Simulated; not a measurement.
# ZnWO6Sr2, r2SCAN: a self-consistent calculation at fixed positions

Program: an electronic-structure code (development build), plane waves with its own PAW datasets. The cell matches entry 1541623 of the Crystallography Open Database, at 1.000 times its volume per atom.

## Input

Lengths are in Å, energies in eV and positions fractional. Keys for the starting density, mixing and convergence are left out.

```yaml
crystal:
  lattice:
    - [0.0, 3.977542, 3.977542]
    - [3.977542, 0.0, 3.977542]
    - [3.977542, 3.977542, 0.0]
  atoms:
    - { symbol: Zn, position: [0.5, 0.5, 0.5] }
    - { symbol: W, position: [0.0, 0.0, 0.0] }
    - { symbol: O, position: [0.725, 0.275, 0.275] }
    - { symbol: O, position: [0.275, 0.725, 0.275] }
    - { symbol: O, position: [0.275, 0.725, 0.725] }
    - { symbol: O, position: [0.725, 0.275, 0.725] }
    - { symbol: O, position: [0.275, 0.275, 0.725] }
    - { symbol: O, position: [0.725, 0.725, 0.275] }
    - { symbol: Sr, position: [0.25, 0.25, 0.25] }
    - { symbol: Sr, position: [0.75, 0.75, 0.75] }
kpoints:
  mp_grid: { grid: [4, 4, 4], shift: [0.0, 0.0, 0.0] }
magnetization:
  spin_polarized: false
scf:
  occupations: { method: fermi_dirac }
  lower_state_search: "off"
hamiltonian:
  pseudopotentials: { kind: paw }
  xc: r2scan
basis:
  ecutwfc: 500
```

## Result

- Free energy: -24247.9149 eV per cell, -2424.7915 eV per atom (its zero depends on the PAW datasets)
- Energy extrapolated to zero smearing: -24247.8787 eV per cell
- Valence electrons: 82
- k-points at the start of the run: 8
- Spin: not polarised

Electrons near each atom are the smooth valence density's integral over a sphere (radii in Å: Zn 1.40, W 1.40, O 0.95, Sr 1.40). The spheres may overlap, only waves up to 11 Å⁻¹ are summed, and the values aren't ionic charges.

| Atom | Electrons |
|---|---|
| Zn 1 | 14.33 |
| W 2 | 11.99 |
| O 3 | 5.70 |
| O 4 | 5.70 |
| O 5 | 5.70 |
| O 6 | 5.70 |
| O 7 | 5.70 |
| O 8 | 5.70 |
| Sr 9 | 8.01 |
| Sr 10 | 8.01 |

Long-wave Fourier components of the smooth valence density, as its integral over the cell times exp(-iG·r), in electrons:

| h k l | d, Å | Re | Im |
|---|---|---|---|
| 0 1 0 | 4.593 | -4.99 | 0.00 |
| 1 0 0 | 4.593 | -4.99 | 0.00 |
| 1 1 1 | 4.593 | -4.99 | 0.00 |
| 0 0 1 | 4.593 | -4.99 | 0.00 |
| 0 1 1 | 3.978 | 17.3 | 0.00 |
| 1 0 1 | 3.978 | 17.3 | 0.00 |
| 1 1 0 | 3.978 | 17.3 | 0.00 |
| 1 2 1 | 2.812 | 15.4 | 0.00 |
| 2 1 1 | 2.812 | 15.4 | 0.00 |
| 0 1 -1 | 2.812 | 15.4 | 0.00 |
| 1 0 -1 | 2.812 | 15.4 | 0.00 |
| 1 1 2 | 2.812 | 15.4 | 0.00 |
| 1 -1 0 | 2.812 | 15.4 | 0.00 |
| 0 1 2 | 2.398 | -0.97 | 0.00 |

This state isn't known to be the ground state.
